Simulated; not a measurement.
# IrMn3N, a composed functional: a self-consistent calculation at fixed positions

Program: an electronic-structure code (development build), plane waves with its own PAW datasets. The cell matches entry 1009040 of the Crystallography Open Database, at 1.002 times its volume per atom.

## Input

Lengths are in Å, energies in eV and positions fractional. Keys for the starting density, mixing and convergence are left out.

```yaml
crystal:
  lattice:
    - [3.91594, 0.0, 0.0]
    - [0.0, 3.91594, 0.0]
    - [0.0, 0.0, 3.91594]
  atoms:
    - { symbol: Ir, position: [0.0, 0.0, 0.0], spin: 1.0 }
    - { symbol: Mn, position: [0.0, 0.5, 0.5], spin: 4.5 }
    - { symbol: Mn, position: [0.5, 0.0, 0.5], spin: 4.5 }
    - { symbol: Mn, position: [0.5, 0.5, 0.0], spin: 4.5 }
    - { symbol: "N", position: [0.5, 0.5, 0.5] }
kpoints:
  mp_grid: { grid: [3, 3, 3], shift: [0, 0, 0] }
magnetization:
  spin_polarized: true
scf:
  occupations: { method: fermi_dirac }
hamiltonian:
  pseudopotentials: { kind: paw }
  xc: { preset: r2scan0, exx: 0.071 }
basis:
  ecutwfc: 500
```

## Result

The hybrid ran on the mesh above. Its free energy and density were then corrected to a 5×5×5 mesh, by adding the change that an r2SCAN run showed between the two meshes.

- Free energy: -24045.0955 eV per cell, -4809.0191 eV per atom (its zero depends on the PAW datasets)
- Valence electrons: 67
- Spin: collinear
- Total spin moment of the cell: about 3.6 μB

Electrons near each atom are the smooth valence density's integral over a sphere (radii in Å: Ir 1.40, Mn 1.40, N 1.02). The spheres may overlap, only waves up to 11 Å⁻¹ are summed, and the values aren't ionic charges. The spin moments are the program's own, from other spheres that don't overlap.

| Atom | Electrons | Spin moment, μB |
|---|---|---|
| Ir 1 | 16.06 | 0.04 |
| Mn 2 | 14.88 | -3.15 |
| Mn 3 | 14.88 | 3.20 |
| Mn 4 | 14.88 | 3.20 |
| N 5 | 5.26 | -0.01 |

Long-wave Fourier components of the smooth valence density, as its integral over the cell times exp(-iG·r), in electrons:

| h k l | d, Å | Re | Im |
|---|---|---|---|
| 0 0 1 | 3.916 | -3.41 | 0.00 |
| 0 1 0 | 3.916 | -3.41 | 0.00 |
| 1 0 0 | 3.916 | -3.45 | 0.00 |
| 0 1 1 | 2.769 | 2.51 | 0.00 |
| 0 1 -1 | 2.769 | 2.51 | 0.00 |
| 1 0 1 | 2.769 | 2.49 | 0.00 |
| 1 0 -1 | 2.769 | 2.49 | 0.00 |
| 1 1 0 | 2.769 | 2.49 | 0.00 |
| 1 -1 0 | 2.769 | 2.49 | 0.00 |
| 1 1 1 | 2.261 | 29.6 | 0.00 |
| 1 1 -1 | 2.261 | 29.6 | 0.00 |
| 1 -1 1 | 2.261 | 29.6 | 0.00 |
| 1 -1 -1 | 2.261 | 29.6 | 0.00 |
| 0 0 2 | 1.958 | 29.5 | 0.00 |

This state isn't known to be the ground state.
